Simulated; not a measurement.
# Cd2C2O6, PBE: a self-consistent calculation at fixed positions

Program: an electronic-structure code (development build), plane waves with its own PAW datasets. The cell matches entry 1011341 of the Crystallography Open Database, at 1.014 times its volume per atom.

## Input

Lengths are in Å, energies in eV and positions fractional. Keys for the starting density, mixing and convergence are left out.

```yaml
crystal:
  lattice:
    - [1.984124, -4.519974, 0.0]
    - [1.984124, -1.824494, -4.135372]
    - [4.156329, 1.824494, 4.135372]
  atoms:
    - { symbol: Cd, position: [0.0, 0.0, 0.0] }
    - { symbol: Cd, position: [0.5, 0.0, 0.5] }
    - { symbol: C, position: [0.75, 0.5, 0.75] }
    - { symbol: C, position: [0.25, 0.5, 0.25] }
    - { symbol: O, position: [0.25, 0.5, 0.75] }
    - { symbol: O, position: [0.25, 0.0, 0.75] }
    - { symbol: O, position: [0.75, 0.0, 0.75] }
    - { symbol: O, position: [0.75, 0.5, 0.25] }
    - { symbol: O, position: [0.75, 0.0, 0.25] }
    - { symbol: O, position: [0.25, 0.0, 0.25] }
kpoints:
  mp_grid: { grid: [4, 5, 4], shift: [0.0, 0.5, 0.5] }
magnetization:
  spin_polarized: false
scf:
  occupations: { method: fermi_dirac }
  lower_state_search: "off"
hamiltonian:
  pseudopotentials: { kind: paw }
  xc: pbe
basis:
  ecutwfc: 420
```

## Result

- Free energy: -20381.1824 eV per cell, -2038.1182 eV per atom (its zero depends on the PAW datasets)
- Energy extrapolated to zero smearing: -20381.0360 eV per cell
- Valence electrons: 84
- k-points at the start of the run: 40
- Spin: not polarised

Electrons near each atom are the smooth valence density's integral over a sphere (radii in Å: Cd 1.40, C 1.06, O 0.95). The spheres may overlap, only waves up to 11 Å⁻¹ are summed, and the values aren't ionic charges.

| Atom | Electrons |
|---|---|
| Cd 1 | 19.84 |
| Cd 2 | 19.84 |
| C 3 | 2.73 |
| C 4 | 2.73 |
| O 5 | 5.53 |
| O 6 | 5.53 |
| O 7 | 5.53 |
| O 8 | 5.53 |
| O 9 | 5.53 |
| O 10 | 5.53 |

Long-wave Fourier components of the smooth valence density, as its integral over the cell times exp(-iG·r), in electrons:

| h k l | d, Å | Re | Im |
|---|---|---|---|
| 1 0 1 | 3.787 | 35.2 | 0.00 |
| 1 1 -1 | 3.787 | 35.2 | 0.00 |
| 0 1 0 | 3.787 | 35.2 | 0.00 |
| 1 0 -1 | 2.951 | 21.4 | 0.00 |
| 1 1 1 | 2.951 | 21.4 | 0.00 |
| 0 1 -2 | 2.951 | 21.4 | 0.00 |
| 0 0 2 | 2.720 | -3.05 | 0.00 |
| 2 1 0 | 2.468 | 18.3 | 0.00 |
| 1 -1 1 | 2.468 | 18.3 | 0.00 |
| 1 2 -1 | 2.468 | 18.3 | 0.00 |
| 2 0 0 | 2.068 | -1.37 | 0.00 |
| 2 2 0 | 2.068 | -1.37 | 0.00 |
| 0 2 -2 | 2.068 | -1.38 | 0.00 |
| 2 0 2 | 1.893 | 35.4 | 0.00 |

This state isn't known to be the ground state.
